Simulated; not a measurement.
# O2Cl2Ti2, PBE with spin-orbit coupling: a self-consistent calculation at fixed positions

Program: an electronic-structure code (development build), plane waves with its own PAW datasets. The cell is strained, with displaced atoms. It was generated, and needn't be a real material.

## Input

Lengths are in Å, energies in eV and positions fractional. Keys for the starting density, mixing and convergence are left out.

```yaml
crystal:
  lattice:
    - [3.822423, -0.02426, 0.060764]
    - [-0.021537, 3.35526, 0.034737]
    - [0.129121, 0.083149, 8.160016]
  atoms:
    - { symbol: O, position: [0.727404, 0.745232, 0.952125] }
    - { symbol: O, position: [0.233642, 0.22531, 0.068538] }
    - { symbol: Cl, position: [0.275388, 0.268449, 0.659063] }
    - { symbol: Cl, position: [0.743488, 0.742255, 0.314789] }
    - { symbol: Ti, position: [0.232896, 0.77206, 0.862509], spin: 1, spin_axis: [0.99985, -0.00635, 0.01589] }
    - { symbol: Ti, position: [0.747199, 0.259484, 0.129486], spin: 1, spin_axis: [0.99985, -0.00635, 0.01589] }
kpoints:
  mp_grid: { grid: [5, 5, 3], shift: [0.5, 0.5, 0.0] }
magnetization:
  noncollinear: true
  spin_orbit: true
scf:
  occupations: { method: fermi_dirac, width: 0.015 }
hamiltonian:
  pseudopotentials: { kind: paw_fr }
  xc: pbe
total_charge: -1
basis:
  ecutwfc: 420
```

## Result

- Free energy: -8292.9371 eV per cell, -1382.1562 eV per atom (its zero depends on the PAW datasets)
- Energy extrapolated to zero smearing: -8292.9362 eV per cell
- Valence electrons: 51
- k-points at the start of the run: 75
- Spin: spinor wavefunctions
- Total spin moment of the cell: about (2.2, 0.0, 0.0) μB

Electrons near each atom are the smooth valence density's integral over a sphere (radii in Å: O 0.95, Cl 1.28, Ti 1.40). The spheres may overlap, only waves up to 11 Å⁻¹ are summed, and the values aren't ionic charges. The spin moments are the program's own, under a smooth weight round each atom that overlaps its neighbours', so an atom can show some of a neighbour's spin and they needn't add up to the total.

| Atom | Electrons | Spin moment (x, y, z), μB |
|---|---|---|
| O 1 | 5.74 | 0.14, 0.00, 0.00 |
| O 2 | 5.74 | 0.10, 0.00, 0.00 |
| Cl 3 | 6.39 | 0.03, 0.00, 0.00 |
| Cl 4 | 6.47 | 0.09, 0.00, 0.00 |
| Ti 5 | 11.25 | 0.67, -0.01, 0.00 |
| Ti 6 | 11.65 | 0.97, 0.00, 0.00 |

Long-wave Fourier components of the smooth valence density, as its integral over the cell times exp(-iG·r), in electrons:

| h k l | d, Å | Re | Im |
|---|---|---|---|
| 0 0 1 | 8.156 | 19.6 | -0.83 |
| 0 0 2 | 4.078 | 0.42 | -1.99 |
| 1 0 0 | 3.821 | -0.34 | 0.06 |
| 1 0 1 | 3.503 | 16.8 | 1.05 |
| 1 0 -1 | 3.418 | -15.1 | 1.17 |
| 0 1 0 | 3.354 | 0.56 | 0.00 |
| 0 1 1 | 3.125 | -6.68 | 1.04 |
| 0 1 -1 | 3.080 | 9.02 | -0.12 |
| 1 0 2 | 2.834 | 2.88 | 1.08 |
| 1 0 -2 | 2.745 | -2.98 | 0.05 |
| 0 0 3 | 2.719 | -1.36 | -0.05 |
| 0 1 2 | 2.618 | -22.5 | 0.24 |
| 0 1 -2 | 2.564 | 22.7 | -1.54 |
| 1 -1 0 | 2.538 | 0.72 | -1.96 |

A later search on this cell and these settings reached a state 4.7 meV per atom lower, so the state above isn't the ground state.
